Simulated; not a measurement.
# DyH, r2SCAN: a self-consistent calculation at fixed positions

Program: an electronic-structure code (development build), plane waves with its own PAW datasets. The cell is a known structure type with other elements put in, then strained and with its atoms displaced. It was generated, and needn't be a real material.

## Input

Lengths are in Å, energies in eV and positions fractional. Keys for the starting density, mixing and convergence are left out.

```yaml
crystal:
  lattice:
    - [0.023818, 2.274722, 2.24116]
    - [2.383743, -0.040747, 2.305725]
    - [2.285903, 2.241448, 0.057093]
  atoms:
    - { symbol: Dy, position: [0.932705, 0.01096, 0.041403] }
    - { symbol: H, position: [0.499882, 0.525681, 0.499761] }
kpoints:
  mp_grid: { grid: [7, 7, 7], shift: [0.0, 0.5, 0.0] }
magnetization:
  spin_polarized: false
scf:
  occupations: { method: gaussian, width: 0.0327 }
  lower_state_search: standard
hamiltonian:
  pseudopotentials: { kind: paw }
  xc: r2scan
basis:
  ecutwfc: 500
```

## Result

- Free energy: -10629.8260 eV per cell, -5314.9130 eV per atom (its zero depends on the PAW datasets)
- Energy extrapolated to zero smearing: -10629.8237 eV per cell
- Valence electrons: 21
- k-points at the start of the run: 172
- Spin: not polarised

Electrons near each atom are the smooth valence density's integral over a sphere (radii in Å: Dy 1.40, H 0.66). The spheres may overlap, only waves up to 11 Å⁻¹ are summed, and the values aren't ionic charges.

| Atom | Electrons |
|---|---|
| Dy 1 | 18.22 |
| H 2 | 0.73 |

Long-wave Fourier components of the smooth valence density, as its integral over the cell times exp(-iG·r), in electrons:

| h k l | d, Å | Re | Im |
|---|---|---|---|
| 0 1 0 | 2.711 | 11.0 | -0.69 |
| 1 1 1 | 2.649 | 10.8 | 1.19 |
| 1 0 0 | 2.611 | 9.67 | 4.66 |
| 0 0 1 | 2.562 | 10.1 | -2.88 |
| 0 1 1 | 2.320 | 10.1 | -3.35 |
| 1 0 1 | 2.278 | 10.4 | 1.60 |
| 1 1 0 | 2.243 | 9.71 | 3.27 |
| 1 2 1 | 1.657 | 6.91 | 0.05 |
| 1 -1 0 | 1.652 | 6.12 | 3.14 |
| 1 1 2 | 1.600 | 6.41 | -1.08 |
| 0 1 -1 | 1.600 | 6.39 | 1.12 |
| 2 1 1 | 1.596 | 5.65 | 2.98 |
| 1 0 -1 | 1.571 | 4.93 | 3.76 |
| 0 2 1 | 1.426 | 4.29 | -1.83 |

This state isn't known to be the ground state.
